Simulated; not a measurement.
# Ca6Hg2, PBE: a self-consistent calculation at fixed positions

Program: an electronic-structure code (development build), plane waves with its own PAW datasets. The cell is a known structure type with other elements put in, at an estimated volume. It was generated, and needn't be a real material.

## Input

Lengths are in Å, energies in eV and positions fractional. Keys for the starting density, mixing and convergence are left out.

```yaml
crystal:
  lattice:
    - [6.011271, 0.0, 0.0]
    - [0.0, 6.011271, 0.0]
    - [0.0, 0.0, 6.011271]
  atoms:
    - { symbol: Ca, position: [0.25, 0.0, 0.5] }
    - { symbol: Ca, position: [0.5, 0.75, 0.0] }
    - { symbol: Ca, position: [0.75, 0.0, 0.5] }
    - { symbol: Ca, position: [0.5, 0.25, 0.0] }
    - { symbol: Ca, position: [0.0, 0.5, 0.75] }
    - { symbol: Ca, position: [0.0, 0.5, 0.25] }
    - { symbol: Hg, position: [0.0, 0.0, 0.0] }
    - { symbol: Hg, position: [0.5, 0.5, 0.5] }
kpoints:
  mp_grid: { grid: [3, 3, 3], shift: [0.0, 0.0, 0.0] }
magnetization:
  spin_polarized: false
scf:
  occupations: { method: gaussian, width: 0.0699 }
  lower_state_search: "off"
hamiltonian:
  pseudopotentials: { kind: paw }
  xc: pbe
basis:
  ecutwfc: 420
```

## Result

- Free energy: -38528.1501 eV per cell, -4816.0188 eV per atom (its zero depends on the PAW datasets)
- Energy extrapolated to zero smearing: -38528.1389 eV per cell
- Valence electrons: 100
- k-points at the start of the run: 4
- Spin: not polarised

Electrons near each atom are the smooth valence density's integral over a sphere (radii in Å: Ca 1.40, Hg 1.40). The spheres may overlap, only waves up to 11 Å⁻¹ are summed, and the values aren't ionic charges.

| Atom | Electrons |
|---|---|
| Ca 1 | 8.51 |
| Ca 2 | 8.51 |
| Ca 3 | 8.51 |
| Ca 4 | 8.51 |
| Ca 5 | 8.51 |
| Ca 6 | 8.51 |
| Hg 7 | 18.63 |
| Hg 8 | 18.63 |

Long-wave Fourier components of the smooth valence density, as its integral over the cell times exp(-iG·r), in electrons:

| h k l | d, Å | Re | Im |
|---|---|---|---|
| 0 1 1 | 4.251 | 17.2 | 0.00 |
| 0 1 -1 | 4.251 | 17.2 | 0.00 |
| 1 0 1 | 4.251 | 17.2 | 0.00 |
| 1 0 -1 | 4.251 | 17.2 | 0.00 |
| 1 1 0 | 4.251 | 17.2 | 0.00 |
| 1 -1 0 | 4.251 | 17.2 | 0.00 |
| 0 0 2 | 3.006 | 36.0 | 0.00 |
| 0 2 0 | 3.006 | 36.0 | 0.00 |
| 2 0 0 | 3.006 | 36.0 | 0.00 |
| 0 1 2 | 2.688 | 20.3 | 0.00 |
| 0 1 -2 | 2.688 | 20.3 | 0.00 |
| 0 2 1 | 2.688 | -20.3 | 0.00 |
| 0 2 -1 | 2.688 | -20.3 | 0.00 |
| 1 0 2 | 2.688 | -20.3 | 0.00 |

This state isn't known to be the ground state.
